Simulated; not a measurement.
# C2OH6, r2SCAN: a self-consistent calculation at fixed positions

Program: an electronic-structure code (development build), plane waves with its own PAW datasets. The system is an isolated atom, molecule or cluster in a periodic box.

## Input

Lengths are in Å, energies in eV and positions fractional. Keys for the starting density, mixing and convergence are left out.

```yaml
crystal:
  lattice:
    - [12.745571, 0.0, 0.0]
    - [0.0, 13.643111, 0.0]
    - [0.0, 0.0, 12.876799]
  atoms:
    - { symbol: C, position: [0.458635075, 0.561717415, 0.450543445] }
    - { symbol: O, position: [0.468313368, 0.512598582, 0.54114233] }
    - { symbol: C, position: [0.520867229, 0.41801166, 0.528351338] }
    - { symbol: H, position: [0.417060091, 0.62326337, 0.462151932] }
    - { symbol: H, position: [0.403266351, 0.510553918, 0.399156654] }
    - { symbol: H, position: [0.526412583, 0.572497173, 0.414292875] }
    - { symbol: H, position: [0.596733649, 0.446140466, 0.487069945] }
    - { symbol: H, position: [0.534165987, 0.391059195, 0.600843346] }
    - { symbol: H, position: [0.462088595, 0.37673663, 0.478523177] }
kpoints:
  mp_grid: { grid: [1, 1, 1], shift: [0.0, 0.0, 0.0] }
magnetization:
  spin_polarized: false
scf:
  occupations: { method: fermi_dirac }
  lower_state_search: "off"
hamiltonian:
  pseudopotentials: { kind: paw }
  xc: r2scan
basis:
  ecutwfc: 500
```

## Result

- Free energy: -1166.5229 eV per cell, -129.6137 eV per atom (its zero depends on the PAW datasets)
- Energy extrapolated to zero smearing: -1166.5229 eV per cell
- Valence electrons: 20
- k-points at the start of the run: 1
- Spin: not polarised

Electrons near each atom are the smooth valence density's integral over a sphere (radii in Å: C 1.06, O 0.95, H 0.66). The spheres may overlap, only waves up to 11 Å⁻¹ are summed, and the values aren't ionic charges.

| Atom | Electrons |
|---|---|
| C 1 | 5.07 |
| O 2 | 6.03 |
| C 3 | 4.61 |
| H 4 | 1.00 |
| H 5 | 0.79 |
| H 6 | 1.03 |
| H 7 | 0.80 |
| H 8 | 0.98 |
| H 9 | 0.83 |

Long-wave Fourier components of the smooth valence density, as its integral over the cell times exp(-iG·r), in electrons:

| h k l | d, Å | Re | Im |
|---|---|---|---|
| 0 1 0 | 13.643 | -17.9 | -0.38 |
| 0 0 1 | 12.877 | -18.5 | 0.14 |
| 1 0 0 | 12.746 | -18.7 | -2.06 |
| 0 1 1 | 9.364 | 17.7 | 0.23 |
| 0 1 -1 | 9.364 | 15.3 | 0.57 |
| 1 1 0 | 9.314 | 17.8 | 2.33 |
| 1 -1 0 | 9.314 | 15.5 | 1.49 |
| 1 0 1 | 9.059 | 16.8 | 1.58 |
| 1 0 -1 | 9.059 | 17.8 | 2.14 |
| 1 1 1 | 7.546 | -17.3 | -1.89 |
| 1 1 -1 | 7.546 | -15.8 | -2.41 |
| 1 -1 1 | 7.546 | -12.8 | -0.95 |
| 1 -1 -1 | 7.546 | -16.0 | -1.62 |
| 0 2 0 | 6.822 | 12.5 | 0.20 |

This state isn't known to be the ground state.
